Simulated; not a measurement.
# BaP2Zn2, PBE: a self-consistent calculation at fixed positions

Program: an electronic-structure code (development build), plane waves with its own PAW datasets. The cell is strained, with displaced atoms. It was generated, and needn't be a real material.

## Input

Lengths are in Å, energies in eV and positions fractional. Keys for the starting density, mixing and convergence are left out.

```yaml
crystal:
  lattice:
    - [0.029301, 3.937235, 0.045596]
    - [3.940132, 0.029301, 0.01117]
    - [1.966334, 1.908232, -6.490864]
  atoms:
    - { symbol: Ba, position: [0.00668, 0.986369, 0.007882] }
    - { symbol: P, position: [0.360984, 0.360343, 0.269519] }
    - { symbol: P, position: [0.66727, 0.634603, 0.715204] }
    - { symbol: Zn, position: [0.779987, 0.265519, 0.489853] }
    - { symbol: Zn, position: [0.272082, 0.745901, 0.501269] }
kpoints:
  mp_grid: { grid: [5, 5, 3], shift: [0.0, 0.5, 0.5] }
magnetization:
  spin_polarized: false
scf:
  occupations: { method: fermi_dirac }
  lower_state_search: "off"
hamiltonian:
  pseudopotentials: { kind: paw }
  xc: pbe
basis:
  ecutwfc: 420
```

## Result

- Free energy: -14102.2393 eV per cell, -2820.4479 eV per atom (its zero depends on the PAW datasets)
- Energy extrapolated to zero smearing: -14102.2361 eV per cell
- Valence electrons: 44
- k-points at the start of the run: 38
- Spin: not polarised

Electrons near each atom are the smooth valence density's integral over a sphere (radii in Å: Ba 1.40, P 1.39, Zn 1.40). The spheres may overlap, only waves up to 11 Å⁻¹ are summed, and the values aren't ionic charges.

| Atom | Electrons |
|---|---|
| Ba 1 | 7.41 |
| P 2 | 4.67 |
| P 3 | 4.65 |
| Zn 4 | 11.49 |
| Zn 5 | 11.48 |

Long-wave Fourier components of the smooth valence density, as its integral over the cell times exp(-iG·r), in electrons:

| h k l | d, Å | Re | Im |
|---|---|---|---|
| 0 0 1 | 6.518 | -15.6 | -1.06 |
| 1 0 0 | 3.792 | 2.16 | 0.00 |
| 0 1 0 | 3.777 | 0.07 | 0.40 |
| 0 1 1 | 3.766 | 1.81 | -0.05 |
| 1 0 1 | 3.744 | 1.07 | -0.31 |
| 0 0 2 | 3.259 | 17.3 | 0.18 |
| 1 0 -1 | 2.951 | 5.48 | -0.22 |
| 0 1 -1 | 2.927 | 7.79 | 0.23 |
| 0 1 2 | 2.911 | 6.31 | 0.30 |
| 1 0 2 | 2.884 | 5.04 | -0.33 |
| 1 1 1 | 2.805 | -9.84 | 2.69 |
| 1 -1 0 | 2.764 | -10.1 | 1.37 |
| 1 1 0 | 2.596 | 17.0 | -2.91 |
| 1 1 2 | 2.558 | 17.4 | -2.33 |

This state isn't known to be the ground state.
